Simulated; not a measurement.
# Ir8Mg4, a composed functional: a self-consistent calculation at fixed positions

Program: an electronic-structure code (development build), plane waves with its own PAW datasets. The cell matches entry 7222586 of the Crystallography Open Database, at 0.973 times its volume per atom.

## Input

Lengths are in Å, energies in eV and positions fractional. Keys for the starting density, mixing and convergence are left out.

```yaml
crystal:
  lattice:
    - [5.122432, 0.0, 0.0]
    - [-2.561216, 4.436161, 0.0]
    - [0.0, 0.0, 8.309458]
  atoms:
    - { symbol: Ir, position: [0.0, 0.0, 0.0] }
    - { symbol: Ir, position: [0.0, 0.0, 0.5] }
    - { symbol: Ir, position: [0.82807, 0.65614, 0.25] }
    - { symbol: Ir, position: [0.17193, 0.82807, 0.75] }
    - { symbol: Ir, position: [0.34386, 0.17193, 0.25] }
    - { symbol: Ir, position: [0.17193, 0.34386, 0.75] }
    - { symbol: Ir, position: [0.82807, 0.17193, 0.25] }
    - { symbol: Ir, position: [0.65614, 0.82807, 0.75] }
    - { symbol: Mg, position: [0.3333, 0.6667, 0.0677] }
    - { symbol: Mg, position: [0.6666, 0.3333, 0.5677] }
    - { symbol: Mg, position: [0.3333, 0.6667, 0.4323] }
    - { symbol: Mg, position: [0.6667, 0.3334, 0.9323] }
kpoints:
  mp_grid: { grid: [4, 4, 2], shift: [0.0, 0.0, 0.0] }
magnetization:
  spin_polarized: false
scf:
  occupations: { method: methfessel_paxton, width: 0.0932 }
  lower_state_search: "off"
hamiltonian:
  pseudopotentials: { kind: paw }
  xc: { exchange: r2scan, correlation: pbesol }
basis:
  ecutwfc: 500
```

## Result

- Free energy: -103412.1528 eV per cell, -8617.6794 eV per atom (its zero depends on the PAW datasets)
- Energy extrapolated to zero smearing: -103412.1532 eV per cell
- Valence electrons: 176
- k-points at the start of the run: 14
- Spin: not polarised

Electrons near each atom are the smooth valence density's integral over a sphere (radii in Å: Ir 1.40, Mg 1.40). The spheres may overlap, only waves up to 11 Å⁻¹ are summed, and the values aren't ionic charges.

| Atom | Electrons |
|---|---|
| Ir 1 | 16.28 |
| Ir 2 | 16.28 |
| Ir 3 | 16.38 |
| Ir 4 | 16.38 |
| Ir 5 | 16.38 |
| Ir 6 | 16.38 |
| Ir 7 | 16.38 |
| Ir 8 | 16.38 |
| Mg 9 | 8.98 |
| Mg 10 | 8.98 |
| Mg 11 | 8.98 |
| Mg 12 | 8.98 |

Long-wave Fourier components of the smooth valence density, as its integral over the cell times exp(-iG·r), in electrons:

| h k l | d, Å | Re | Im |
|---|---|---|---|
| 0 1 0 | 4.436 | 20.0 | 0.00 |
| 1 0 0 | 4.436 | 20.0 | 0.00 |
| 1 -1 0 | 4.436 | 20.0 | -0.01 |
| 0 0 2 | 4.155 | -29.7 | 0.00 |
| 0 1 1 | 3.913 | -11.6 | 0.00 |
| 0 1 -1 | 3.913 | 11.6 | 0.00 |
| 1 0 1 | 3.913 | 11.6 | 0.00 |
| 1 0 -1 | 3.913 | -11.6 | 0.00 |
| 1 -1 1 | 3.913 | -11.6 | 0.00 |
| 1 -1 -1 | 3.913 | 11.6 | 0.00 |
| 0 1 2 | 3.033 | 3.13 | 0.00 |
| 0 1 -2 | 3.033 | 3.13 | 0.00 |
| 1 0 2 | 3.033 | 3.13 | 0.00 |
| 1 0 -2 | 3.033 | 3.13 | 0.00 |

This state isn't known to be the ground state.
